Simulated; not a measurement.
# Sn3Pd3Mn3, r2SCANh: a self-consistent calculation at fixed positions

Program: an electronic-structure code (development build), plane waves with its own PAW datasets. The cell is a known structure type with other elements put in, at an estimated volume. It was generated, and needn't be a real material.

## Input

Lengths are in Å, energies in eV and positions fractional. Keys for the starting density, mixing and convergence are left out.

```yaml
crystal:
  lattice:
    - [3.471797, 6.013325, 0.0]
    - [-3.471797, 6.013325, 0.0]
    - [0.0, 0.0, 3.74111]
  atoms:
    - { symbol: Sn, position: [0.3333, 0.3334, 0.0] }
    - { symbol: Sn, position: [0.6667, 0.6666, 0.0] }
    - { symbol: Sn, position: [0.0, 0.0, 0.5] }
    - { symbol: Pd, position: [0.2589, 0.7411, 0.0] }
    - { symbol: Pd, position: [0.7411, 0.0, 0.0] }
    - { symbol: Pd, position: [0.0, 0.2589, 0.0] }
    - { symbol: Mn, position: [0.5914, 0.4086, 0.5] }
    - { symbol: Mn, position: [0.4086, 0.0, 0.5] }
    - { symbol: Mn, position: [0.0, 0.5914, 0.5] }
kpoints:
  mp_grid: { grid: [2, 2, 3], shift: [0, 0, 0] }
magnetization:
  spin_polarized: false
scf:
  occupations: { method: fermi_dirac, width: 0.146 }
hamiltonian:
  pseudopotentials: { kind: paw }
  xc: r2scanh
basis:
  ecutwfc: 500
```

## Result

The hybrid ran on the mesh above. Its free energy and density were then corrected to a 3×3×5 mesh, by adding the change that an r2SCAN run showed between the two meshes.

- Free energy: -50774.7581 eV per cell, -5641.6398 eV per atom (its zero depends on the PAW datasets)
- Valence electrons: 141
- k-points at the start of the run: 6
- Spin: not polarised

Electrons near each atom are the smooth valence density's integral over a sphere (radii in Å: Sn 1.40, Pd 1.40, Mn 1.40). The spheres may overlap, only waves up to 11 Å⁻¹ are summed, and the values aren't ionic charges.

| Atom | Electrons |
|---|---|
| Sn 1 | 12.45 |
| Sn 2 | 12.45 |
| Sn 3 | 12.58 |
| Pd 4 | 17.50 |
| Pd 5 | 17.50 |
| Pd 6 | 17.50 |
| Mn 7 | 14.14 |
| Mn 8 | 14.14 |
| Mn 9 | 14.14 |

Long-wave Fourier components of the smooth valence density, as its integral over the cell times exp(-iG·r), in electrons:

| h k l | d, Å | Re | Im |
|---|---|---|---|
| 0 1 0 | 6.013 | 5.07 | 0.00 |
| 1 1 0 | 6.013 | 5.08 | 0.00 |
| 1 0 0 | 6.013 | 5.08 | 0.00 |
| 0 0 1 | 3.741 | 15.2 | 0.00 |
| 1 2 0 | 3.472 | -1.25 | 4.82 |
| 1 -1 0 | 3.472 | -1.25 | 4.82 |
| 2 1 0 | 3.472 | -1.25 | -4.82 |
| 0 1 1 | 3.176 | 1.02 | 0.00 |
| 0 1 -1 | 3.176 | 1.02 | 0.00 |
| 1 0 1 | 3.176 | 1.03 | 0.00 |
| 1 0 -1 | 3.176 | 1.03 | 0.00 |
| 1 1 1 | 3.176 | 1.03 | 0.00 |
| 1 1 -1 | 3.176 | 1.03 | 0.00 |
| 0 2 0 | 3.007 | 7.33 | 0.00 |

This state isn't known to be the ground state.
